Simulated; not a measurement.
# Pd4Os2, PBE: a self-consistent calculation at fixed positions

Program: an electronic-structure code (development build), plane waves with its own PAW datasets. The cell is a known structure type with other elements put in, then strained and with its atoms displaced. It was generated, and needn't be a real material.

## Input

Lengths are in Å, energies in eV and positions fractional. Keys for the starting density, mixing and convergence are left out.

```yaml
crystal:
  lattice:
    - [-0.117918, 3.456726, 3.393653]
    - [3.302856, -0.037501, 3.313235]
    - [3.317313, 3.390766, -0.051958]
  atoms:
    - { symbol: Pd, position: [0.625323, 0.617078, 0.633098] }
    - { symbol: Pd, position: [0.130052, 0.636475, 0.612595] }
    - { symbol: Pd, position: [0.626123, 0.633372, 0.123068] }
    - { symbol: Pd, position: [0.622582, 0.134623, 0.630979] }
    - { symbol: Os, position: [0.006367, 0.99589, 0.995001] }
    - { symbol: Os, position: [0.248574, 0.250375, 0.244047] }
kpoints:
  mp_grid: { grid: [5, 5, 5], shift: [0.0, 0.5, 0.0] }
magnetization:
  spin_polarized: false
scf:
  occupations: { method: fermi_dirac }
  lower_state_search: "off"
hamiltonian:
  pseudopotentials: { kind: paw }
  xc: pbe
basis:
  ecutwfc: 420
```

## Result

- Free energy: -50653.4651 eV per cell, -8442.2442 eV per atom (its zero depends on the PAW datasets)
- Energy extrapolated to zero smearing: -50653.3316 eV per cell
- Valence electrons: 104
- k-points at the start of the run: 63
- Spin: not polarised

Electrons near each atom are the smooth valence density's integral over a sphere (radii in Å: Pd 1.40, Os 1.40). The spheres may overlap, only waves up to 11 Å⁻¹ are summed, and the values aren't ionic charges.

| Atom | Electrons |
|---|---|
| Pd 1 | 18.29 |
| Pd 2 | 18.15 |
| Pd 3 | 18.22 |
| Pd 4 | 18.25 |
| Os 5 | 14.73 |
| Os 6 | 14.74 |

Long-wave Fourier components of the smooth valence density, as its integral over the cell times exp(-iG·r), in electrons:

| h k l | d, Å | Re | Im |
|---|---|---|---|
| 1 0 0 | 4.024 | -8.52 | 7.41 |
| 0 0 1 | 3.922 | -7.49 | 8.72 |
| 0 1 0 | 3.897 | -8.03 | 8.57 |
| 1 1 1 | 3.841 | -10.1 | -6.43 |
| 1 0 1 | 3.441 | -1.61 | -0.56 |
| 1 1 0 | 3.377 | 1.73 | -0.26 |
| 0 1 1 | 3.366 | 1.80 | 0.15 |
| 1 -1 0 | 2.443 | 14.1 | -1.56 |
| 1 0 -1 | 2.432 | 14.0 | 1.50 |
| 2 1 1 | 2.420 | 13.8 | -0.35 |
| 0 1 -1 | 2.401 | 13.6 | 0.05 |
| 1 1 2 | 2.371 | 13.4 | 1.08 |
| 1 2 1 | 2.339 | 13.2 | -0.36 |
| 2 0 1 | 2.097 | 16.6 | 16.1 |

This state isn't known to be the ground state.
